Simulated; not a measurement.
# Pt4Hg2Se6, r2SCAN with spin-orbit coupling: a self-consistent calculation at fixed positions

Program: an electronic-structure code (development build), plane waves with its own PAW datasets. The cell is strained, with displaced atoms. It was generated, and needn't be a real material.

## Input

Lengths are in Å, energies in eV and positions fractional. Keys for the starting density, mixing and convergence are left out.

```yaml
crystal:
  lattice:
    - [7.45985, 0.063928, -0.006241]
    - [0.063928, 7.444689, 0.030245]
    - [-0.004498, 0.021798, 5.34441]
  atoms:
    - { symbol: Pt, position: [0.978869, 0.0342, 0.027604] }
    - { symbol: Pt, position: [0.510853, 0.995759, 0.000604] }
    - { symbol: Pt, position: [0.003802, 0.479946, 0.006571] }
    - { symbol: Pt, position: [0.510089, 0.494459, 0.990932] }
    - { symbol: Hg, position: [0.330936, 0.672726, 0.379767] }
    - { symbol: Hg, position: [0.669639, 0.335009, 0.64977] }
    - { symbol: Se, position: [0.810356, 0.201148, 0.238473] }
    - { symbol: Se, position: [0.833637, 0.635752, 0.288872] }
    - { symbol: Se, position: [0.369475, 0.156292, 0.24299] }
    - { symbol: Se, position: [0.171705, 0.833221, 0.76402] }
    - { symbol: Se, position: [0.607304, 0.815752, 0.742754] }
    - { symbol: Se, position: [0.179372, 0.3724, 0.762593] }
kpoints:
  mp_grid: { grid: [3, 3, 4], shift: [0.0, 0.5, 0.0] }
magnetization:
  noncollinear: true
  spin_orbit: true
scf:
  occupations: { method: fermi_dirac, width: 0.0119 }
hamiltonian:
  pseudopotentials: { kind: paw_fr }
  xc: r2scan
basis:
  ecutwfc: 500
```

## Result

- Free energy: -110493.9819 eV per cell, -9207.8318 eV per atom (its zero depends on the PAW datasets)
- Energy extrapolated to zero smearing: -110493.9800 eV per cell
- Valence electrons: 208
- k-points at the start of the run: 19
- Spin: spinor wavefunctions, with every site's spin moment under 0.01 μB

Electrons near each atom are the smooth valence density's integral over a sphere (radii in Å: Pt 1.40, Hg 1.40, Se 1.40). The spheres may overlap, only waves up to 11 Å⁻¹ are summed, and the values aren't ionic charges.

| Atom | Electrons |
|---|---|
| Pt 1 | 17.09 |
| Pt 2 | 17.65 |
| Pt 3 | 17.43 |
| Pt 4 | 16.74 |
| Hg 5 | 18.50 |
| Hg 6 | 18.62 |
| Se 7 | 15.42 |
| Se 8 | 15.00 |
| Se 9 | 15.42 |
| Se 10 | 14.88 |
| Se 11 | 15.45 |
| Se 12 | 15.55 |

Long-wave Fourier components of the smooth valence density, as the integral over the cell of the density times exp(-iG·r), in electrons:

| h k l | d, Å | Re | Im |
|---|---|---|---|
| 1 0 0 | 7.459 | -13.2 | 2.50 |
| 0 1 0 | 7.444 | -12.1 | -4.71 |
| 0 0 1 | 5.344 | 38.0 | -0.03 |
| 1 1 0 | 5.315 | 8.86 | -7.34 |
| 1 -1 0 | 5.224 | -20.3 | 3.58 |
| 0 1 1 | 4.358 | 4.39 | -15.2 |
| 1 0 -1 | 4.348 | 1.31 | 5.99 |
| 1 0 1 | 4.341 | 17.8 | -4.73 |
| 0 1 -1 | 4.325 | 19.4 | -6.73 |
| 1 1 1 | 3.777 | -14.5 | 1.81 |
| 1 1 -1 | 3.760 | -16.3 | -2.84 |
| 1 -1 -1 | 3.749 | 16.0 | 4.72 |
| 2 0 0 | 3.729 | 7.69 | -0.91 |
| 1 -1 1 | 3.723 | -1.52 | 9.39 |

This state isn't known to be the ground state.
